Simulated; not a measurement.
# Li2Mn4O8, a composed functional: a self-consistent calculation at fixed positions

Program: an electronic-structure code (development build), plane waves with its own PAW datasets. The cell matches entry 1514050 of the Crystallography Open Database, at 1.024 times its volume per atom.

## Input

Lengths are in Å, energies in eV and positions fractional. Keys for the starting density, mixing and convergence are left out.

```yaml
crystal:
  lattice:
    - [0.0, 4.15071042, 4.15071042]
    - [4.15071042, 0.0, 4.15071042]
    - [4.15071042, 4.15071042, 0.0]
  atoms:
    - { symbol: Li, position: [0.0, 0.0, 0.0] }
    - { symbol: Li, position: [0.25, 0.25, 0.25] }
    - { symbol: Mn, position: [0.625, 0.625, 0.625] }
    - { symbol: Mn, position: [0.125, 0.625, 0.625] }
    - { symbol: Mn, position: [0.625, 0.625, 0.125] }
    - { symbol: Mn, position: [0.625, 0.125, 0.625] }
    - { symbol: O, position: [0.388, 0.388, 0.388] }
    - { symbol: O, position: [0.414, 0.862, 0.862] }
    - { symbol: O, position: [0.388, 0.388, 0.836] }
    - { symbol: O, position: [0.862, 0.414, 0.862] }
    - { symbol: O, position: [0.836, 0.388, 0.388] }
    - { symbol: O, position: [0.862, 0.862, 0.862] }
    - { symbol: O, position: [0.388, 0.836, 0.388] }
    - { symbol: O, position: [0.862, 0.862, 0.414] }
kpoints:
  mp_grid: { grid: [4, 4, 4], shift: [0.0, 0.0, 0.0] }
magnetization:
  spin_polarized: false
scf:
  occupations: { method: fermi_dirac, width: 0.1465 }
  lower_state_search: "off"
hamiltonian:
  pseudopotentials: { kind: paw }
  xc: { exchange: rpbe, correlation: lda }
basis:
  ecutwfc: 420
```

## Result

- Free energy: -20756.1531 eV per cell, -1482.5824 eV per atom (its zero depends on the PAW datasets)
- Energy extrapolated to zero smearing: -20755.3416 eV per cell
- Valence electrons: 114
- k-points at the start of the run: 8
- Spin: not polarised

Electrons near each atom are the smooth valence density's integral over a sphere (radii in Å: Li 1.40, Mn 1.40, O 0.95). The spheres may overlap, only waves up to 11 Å⁻¹ are summed, and the values aren't ionic charges.

| Atom | Electrons |
|---|---|
| Li 1 | 3.39 |
| Li 2 | 3.39 |
| Mn 3 | 15.30 |
| Mn 4 | 15.30 |
| Mn 5 | 15.30 |
| Mn 6 | 15.30 |
| O 7 | 5.72 |
| O 8 | 5.72 |
| O 9 | 5.72 |
| O 10 | 5.72 |
| O 11 | 5.72 |
| O 12 | 5.72 |
| O 13 | 5.72 |
| O 14 | 5.72 |

Long-wave Fourier components of the smooth valence density, as its integral over the cell times exp(-iG·r), in electrons:

| h k l | d, Å | Re | Im |
|---|---|---|---|
| 0 0 1 | 4.793 | -19.2 | 19.2 |
| 0 1 0 | 4.793 | -19.2 | 19.2 |
| 1 0 0 | 4.793 | -19.2 | 19.2 |
| 1 1 1 | 4.793 | -19.2 | -19.2 |
| 0 1 -1 | 2.935 | 4.64 | 0.00 |
| 1 0 -1 | 2.935 | 4.64 | 0.00 |
| 1 1 2 | 2.935 | 4.64 | 0.00 |
| 1 2 1 | 2.935 | 4.64 | 0.00 |
| 1 -1 0 | 2.935 | 4.64 | 0.00 |
| 2 1 1 | 2.935 | 4.64 | 0.00 |
| 0 1 2 | 2.503 | 13.7 | 13.7 |
| 0 2 1 | 2.503 | 13.7 | 13.7 |
| 1 0 2 | 2.503 | 13.7 | 13.7 |
| 1 1 -1 | 2.503 | 13.7 | -13.7 |

This state isn't known to be the ground state.
